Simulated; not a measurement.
# NF3, r2SCAN: a self-consistent calculation at fixed positions

Program: an electronic-structure code (development build), plane waves with its own PAW datasets. The system is an isolated atom, molecule or cluster in a periodic box.

## Input

Lengths are in Å, energies in eV and positions fractional. Keys for the starting density, mixing and convergence are left out.

```yaml
crystal:
  lattice:
    - [10.022076, 0.0, 0.0]
    - [0.0, 10.022076, 0.0]
    - [0.0, 0.0, 10.022076]
  atoms:
    - { symbol: "N", position: [0.5, 0.5, 0.5], spin: 0.25 }
    - { symbol: F, position: [0.618620164, 0.5, 0.548731158], spin: 0.25 }
    - { symbol: F, position: [0.440689918, 0.602728075, 0.548731158], spin: 0.25 }
    - { symbol: F, position: [0.440689918, 0.397271925, 0.548731158], spin: 0.25 }
kpoints:
  mp_grid: { grid: [1, 1, 1], shift: [0.0, 0.0, 0.0] }
magnetization:
  spin_polarized: true
scf:
  occupations: { method: cold, width: 0.0807 }
hamiltonian:
  pseudopotentials: { kind: paw }
  xc: r2scan
basis:
  ecutwfc: 500
total_charge: 1
```

## Result

- Free energy: -2797.1531 eV per cell, -699.2883 eV per atom (its zero depends on the PAW datasets)
- Energy extrapolated to zero smearing: -2797.1531 eV per cell
- Valence electrons: 25
- k-points at the start of the run: 1
- Spin: collinear
- Total spin moment of the cell: about 1.0 μB

Electrons near each atom are the smooth valence density's integral over a sphere (radii in Å: N 1.02, F 0.96). The spheres may overlap, only waves up to 11 Å⁻¹ are summed, and the values aren't ionic charges. The spin moments are the program's own, from other spheres that don't overlap.

| Atom | Electrons | Spin moment, μB |
|---|---|---|
| N 1 | 6.36 | 0.28 |
| F 2 | 6.85 | 0.12 |
| F 3 | 6.85 | 0.12 |
| F 4 | 6.85 | 0.12 |

Long-wave Fourier components of the smooth valence density, as its integral over the cell times exp(-iG·r), in electrons:

| h k l | d, Å | Re | Im |
|---|---|---|---|
| 0 0 1 | 10.022 | -23.4 | 6.03 |
| 0 1 0 | 10.022 | -21.6 | 0.00 |
| 1 0 0 | 10.022 | -21.6 | -0.33 |
| 0 1 1 | 7.087 | 20.3 | -5.11 |
| 0 1 -1 | 7.087 | 20.3 | 5.11 |
| 1 0 1 | 7.087 | 20.4 | -4.80 |
| 1 0 -1 | 7.087 | 20.2 | 5.41 |
| 1 1 0 | 7.087 | 18.6 | -0.62 |
| 1 -1 0 | 7.087 | 18.6 | -0.62 |
| 1 1 1 | 5.786 | -17.3 | 4.85 |
| 1 1 -1 | 5.786 | -17.6 | -3.70 |
| 1 -1 1 | 5.786 | -17.3 | 4.85 |
| 1 -1 -1 | 5.786 | -17.6 | -3.70 |
| 0 0 2 | 5.011 | 19.1 | -10.7 |

This state isn't known to be the ground state.
